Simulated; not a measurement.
# Mn2In4S8, PBE: a self-consistent calculation at fixed positions

Program: an electronic-structure code (development build), plane waves with its own PAW datasets. The cell is disordered. It was generated, and needn't be a real material.

## Input

Lengths are in Å, energies in eV and positions fractional. Keys for the starting density, mixing and convergence are left out.

```yaml
crystal:
  lattice:
    - [8.554926, -0.160548, -1.16445]
    - [0.297223, 6.12941, 0.831136]
    - [0.720166, -0.425018, 6.393164]
  atoms:
    - { symbol: Mn, position: [0.033385, 0.35405, 0.052204] }
    - { symbol: Mn, position: [0.599127, 0.366551, 0.581413] }
    - { symbol: In, position: [0.666479, 0.405967, 0.099732] }
    - { symbol: In, position: [0.970853, 0.079663, 0.482589] }
    - { symbol: In, position: [0.406589, 0.031903, 0.129066] }
    - { symbol: In, position: [0.965063, 0.853193, 0.055348] }
    - { symbol: S, position: [0.214745, 0.929018, 0.773711] }
    - { symbol: S, position: [0.692757, 0.821839, 0.312601] }
    - { symbol: S, position: [0.474759, 0.923683, 0.572503] }
    - { symbol: S, position: [0.676415, 0.004149, 0.872627] }
    - { symbol: S, position: [0.279937, 0.281833, 0.454213] }
    - { symbol: S, position: [0.824962, 0.689036, 0.681975] }
    - { symbol: S, position: [0.396869, 0.585008, 0.858894] }
    - { symbol: S, position: [0.214487, 0.692756, 0.334783] }
kpoints:
  mp_grid: { grid: [2, 3, 3], shift: [0.5, 0.0, 0.5] }
magnetization:
  spin_polarized: false
scf:
  occupations: { method: fermi_dirac }
  lower_state_search: "off"
hamiltonian:
  pseudopotentials: { kind: paw }
  xc: pbe
basis:
  ecutwfc: 420
```

## Result

- Free energy: -37394.1988 eV per cell, -2671.0142 eV per atom (its zero depends on the PAW datasets)
- Energy extrapolated to zero smearing: -37393.7700 eV per cell
- Valence electrons: 130
- k-points at the start of the run: 9
- Spin: not polarised

Electrons near each atom are the smooth valence density's integral over a sphere (radii in Å: Mn 1.40, In 1.40, S 1.32). The spheres may overlap, only waves up to 11 Å⁻¹ are summed, and the values aren't ionic charges.

| Atom | Electrons |
|---|---|
| Mn 1 | 13.72 |
| Mn 2 | 13.72 |
| In 3 | 11.24 |
| In 4 | 11.24 |
| In 5 | 11.22 |
| In 6 | 11.30 |
| S 7 | 5.05 |
| S 8 | 5.07 |
| S 9 | 4.98 |
| S 10 | 5.04 |
| S 11 | 4.97 |
| S 12 | 5.02 |
| S 13 | 4.99 |
| S 14 | 4.99 |

Long-wave Fourier components of the smooth valence density, as its integral over the cell times exp(-iG·r), in electrons:

| h k l | d, Å | Re | Im |
|---|---|---|---|
| 1 0 0 | 8.633 | -0.33 | 8.51 |
| 0 0 1 | 6.429 | 8.84 | -8.70 |
| 0 1 0 | 6.176 | 7.79 | -10.0 |
| 1 0 -1 | 5.213 | 14.1 | 5.77 |
| 1 0 1 | 5.101 | 7.37 | -8.23 |
| 1 1 0 | 5.053 | 9.20 | -4.41 |
| 1 -1 0 | 4.993 | 4.19 | -13.3 |
| 0 1 1 | 4.627 | -6.71 | 0.81 |
| 2 0 0 | 4.316 | 17.9 | -7.90 |
| 0 1 -1 | 4.299 | -0.33 | 6.58 |
| 1 -1 -1 | 4.090 | -13.9 | -3.92 |
| 1 1 1 | 4.066 | -16.8 | 5.71 |
| 1 1 -1 | 3.885 | -11.0 | -11.6 |
| 1 -1 1 | 3.812 | -10.7 | 3.72 |

This state isn't known to be the ground state.
